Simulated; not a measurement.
# Co2O6BaPr, PBE: a self-consistent calculation at fixed positions

Program: an electronic-structure code (development build), plane waves with its own PAW datasets. The cell is strained, with displaced atoms. It was generated, and needn't be a real material.

## Input

Lengths are in Å, energies in eV and positions fractional. Keys for the starting density, mixing and convergence are left out.

```yaml
crystal:
  lattice:
    - [4.01171, -0.125727, 0.110619]
    - [-0.125727, 4.091753, 0.032297]
    - [0.216007, 0.063067, 7.854515]
  atoms:
    - { symbol: Co, position: [0.509122, 0.495216, 0.247462] }
    - { symbol: Co, position: [0.492216, 0.498636, 0.751343] }
    - { symbol: O, position: [0.499892, 0.001988, 0.219679] }
    - { symbol: O, position: [0.006867, 0.507668, 0.22219] }
    - { symbol: O, position: [0.500524, 0.00533, 0.775156] }
    - { symbol: O, position: [0.999632, 0.501598, 0.77836] }
    - { symbol: Ba, position: [0.998906, 0.003049, 0.998565] }
    - { symbol: Pr, position: [0.008792, 0.000914, 0.497769] }
    - { symbol: O, position: [0.496779, 0.491158, 0.002563] }
    - { symbol: O, position: [0.502387, 0.506094, 0.501557] }
kpoints:
  mp_grid: { grid: [5, 5, 3], shift: [0.0, 0.0, 0.0] }
magnetization:
  spin_polarized: false
scf:
  occupations: { method: fermi_dirac }
  lower_state_search: "off"
hamiltonian:
  pseudopotentials: { kind: paw }
  xc: pbe
basis:
  ecutwfc: 420
```

## Result

- Free energy: -26541.3817 eV per cell, -2654.1382 eV per atom (its zero depends on the PAW datasets)
- Energy extrapolated to zero smearing: -26540.9682 eV per cell
- Valence electrons: 93
- k-points at the start of the run: 38
- Spin: not polarised

Electrons near each atom are the smooth valence density's integral over a sphere (radii in Å: Co 1.39, O 0.95, Ba 1.40, Pr 1.40). The spheres may overlap, only waves up to 11 Å⁻¹ are summed, and the values aren't ionic charges.

| Atom | Electrons |
|---|---|
| Co 1 | 17.01 |
| Co 2 | 16.99 |
| O 3 | 5.56 |
| O 4 | 5.56 |
| O 5 | 5.56 |
| O 6 | 5.56 |
| Ba 7 | 7.47 |
| Pr 8 | 10.11 |
| O 9 | 5.57 |
| O 10 | 5.59 |

Long-wave Fourier components of the smooth valence density, as its integral over the cell times exp(-iG·r), in electrons:

| h k l | d, Å | Re | Im |
|---|---|---|---|
| 0 0 1 | 7.845 | 1.78 | -0.09 |
| 0 1 0 | 4.085 | -25.2 | -0.72 |
| 1 0 0 | 4.001 | -25.2 | -0.50 |
| 0 0 2 | 3.922 | -24.0 | -0.44 |
| 0 1 1 | 3.651 | -2.56 | -0.52 |
| 1 0 1 | 3.648 | -1.32 | 0.17 |
| 0 1 -1 | 3.596 | -2.53 | -0.50 |
| 1 0 -1 | 3.486 | -3.61 | 0.27 |
| 1 -1 0 | 2.953 | 24.5 | -1.09 |
| 1 0 2 | 2.883 | 24.0 | 0.68 |
| 0 1 2 | 2.856 | 23.9 | 0.58 |
| 0 1 -2 | 2.804 | 23.4 | -0.04 |
| 1 -1 1 | 2.789 | -6.16 | -0.03 |
| 1 1 0 | 2.773 | 23.2 | 0.74 |

This state isn't known to be the ground state.
